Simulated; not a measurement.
# As2Hf2Ba2, PBE: a self-consistent calculation at fixed positions

Program: an electronic-structure code (development build), plane waves with its own PAW datasets. The cell is a known structure type with other elements put in, then strained and with its atoms displaced. It was generated, and needn't be a real material.

## Input

Lengths are in Å, energies in eV and positions fractional. Keys for the starting density, mixing and convergence are left out.

```yaml
crystal:
  lattice:
    - [4.681943, 0.000735, 0.0001]
    - [-2.340335, 4.056964, -0.002452]
    - [0.000194, -0.005347, 9.026256]
  atoms:
    - { symbol: As, position: [0.305071, 0.682409, 0.258739] }
    - { symbol: As, position: [0.682391, 0.366933, 0.77851] }
    - { symbol: Hf, position: [0.305725, 0.621926, 0.770648] }
    - { symbol: Hf, position: [0.685647, 0.327082, 0.214888] }
    - { symbol: Ba, position: [0.945827, 0.991623, 0.02016] }
    - { symbol: Ba, position: [0.975128, 0.995822, 0.514128] }
kpoints:
  mp_grid: { grid: [5, 5, 2], shift: [0.0, 0.0, 0.5] }
magnetization:
  spin_polarized: false
scf:
  occupations: { method: fermi_dirac }
  lower_state_search: "off"
hamiltonian:
  pseudopotentials: { kind: paw }
  xc: pbe
basis:
  ecutwfc: 420
```

## Result

- Free energy: -53054.4562 eV per cell, -8842.4094 eV per atom (its zero depends on the PAW datasets)
- Energy extrapolated to zero smearing: -53054.3278 eV per cell
- Valence electrons: 102
- k-points at the start of the run: 25
- Spin: not polarised

Electrons near each atom are the smooth valence density's integral over a sphere (radii in Å: As 1.40, Hf 1.40, Ba 1.40). The spheres may overlap, only waves up to 11 Å⁻¹ are summed, and the values aren't ionic charges.

| Atom | Electrons |
|---|---|
| As 1 | 14.21 |
| As 2 | 14.25 |
| Hf 3 | 24.01 |
| Hf 4 | 24.02 |
| Ba 5 | 7.53 |
| Ba 6 | 7.41 |

Long-wave Fourier components of the smooth valence density, as its integral over the cell times exp(-iG·r), in electrons:

| h k l | d, Å | Re | Im |
|---|---|---|---|
| 0 0 1 | 9.026 | 10.3 | -0.15 |
| 0 0 2 | 4.513 | -52.0 | -0.43 |
| 0 1 0 | 4.057 | -26.6 | -1.47 |
| 1 0 0 | 4.056 | -13.7 | 1.85 |
| 1 -1 0 | 4.055 | -24.1 | 2.42 |
| 0 1 -1 | 3.702 | 6.67 | 4.20 |
| 1 0 -1 | 3.700 | -18.3 | 4.88 |
| 1 -1 1 | 3.700 | -18.4 | 5.23 |
| 0 1 1 | 3.699 | -16.5 | -12.1 |
| 1 0 1 | 3.699 | 11.6 | 4.77 |
| 1 -1 -1 | 3.698 | 9.96 | -10.3 |
| 0 1 -2 | 3.019 | 44.7 | 4.48 |
| 1 0 -2 | 3.018 | 16.5 | 5.63 |
| 1 -1 2 | 3.017 | 27.3 | -0.81 |

This state isn't known to be the ground state.
